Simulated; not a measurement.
# Pd2Si2La, a composed functional: a self-consistent calculation at fixed positions

Program: an electronic-structure code (development build), plane waves with its own PAW datasets. The cell is a known structure type with other elements put in, then strained and with its atoms displaced. It was generated, and needn't be a real material.

## Input

Lengths are in Å, energies in eV and positions fractional. Keys for the starting density, mixing and convergence are left out.

```yaml
crystal:
  lattice:
    - [-0.038058, 4.299402, -0.009577]
    - [4.27066, -0.038058, 0.044346]
    - [2.063768, 2.142017, -4.95607]
  atoms:
    - { symbol: Pd, position: [0.743548, 0.232796, 0.505558] }
    - { symbol: Pd, position: [0.323897, 0.75748, 0.484297] }
    - { symbol: Si, position: [0.399591, 0.375453, 0.224991] }
    - { symbol: Si, position: [0.621377, 0.630625, 0.741838] }
    - { symbol: La, position: [0.012038, 0.991006, 0.994323] }
kpoints:
  mp_grid: { grid: [5, 5, 4], shift: [0.0, 0.0, 0.5] }
magnetization:
  spin_polarized: false
scf:
  occupations: { method: fermi_dirac }
  lower_state_search: "off"
hamiltonian:
  pseudopotentials: { kind: paw }
  xc: { exchange: r2scan, correlation: pbesol }
basis:
  ecutwfc: 500
```

## Result

- Free energy: -21549.6838 eV per cell, -4309.9368 eV per atom (its zero depends on the PAW datasets)
- Energy extrapolated to zero smearing: -21549.6470 eV per cell
- Valence electrons: 55
- k-points at the start of the run: 50
- Spin: not polarised

Electrons near each atom are the smooth valence density's integral over a sphere (radii in Å: Pd 1.40, Si 1.40, La 1.40). The spheres may overlap, only waves up to 11 Å⁻¹ are summed, and the values aren't ionic charges.

| Atom | Electrons |
|---|---|
| Pd 1 | 17.55 |
| Pd 2 | 17.60 |
| Si 3 | 3.57 |
| Si 4 | 3.79 |
| La 5 | 8.20 |

Long-wave Fourier components of the smooth valence density, as the integral over the cell of the density times exp(-iG·r), in electrons:

| h k l | d, Å | Re | Im |
|---|---|---|---|
| 0 0 1 | 4.973 | -22.8 | -0.68 |
| 0 1 0 | 3.953 | 5.27 | 0.44 |
| 1 0 1 | 3.952 | 8.24 | -1.26 |
| 1 0 0 | 3.940 | -4.00 | 1.22 |
| 0 1 1 | 3.894 | 2.53 | 0.28 |
| 1 -1 0 | 3.057 | -16.4 | 5.01 |
| 1 1 1 | 3.003 | -16.2 | 3.51 |
| 0 1 -1 | 2.645 | 1.00 | -0.06 |
| 1 0 2 | 2.631 | 1.54 | 0.49 |
| 1 -1 1 | 2.625 | 23.2 | -4.65 |
| 1 0 -1 | 2.620 | 10.1 | -2.04 |
| 0 1 2 | 2.592 | 2.52 | 0.42 |
| 1 1 0 | 2.584 | 22.0 | -3.56 |
| 1 -1 -1 | 2.583 | 22.2 | -5.91 |

This state isn't known to be the ground state.
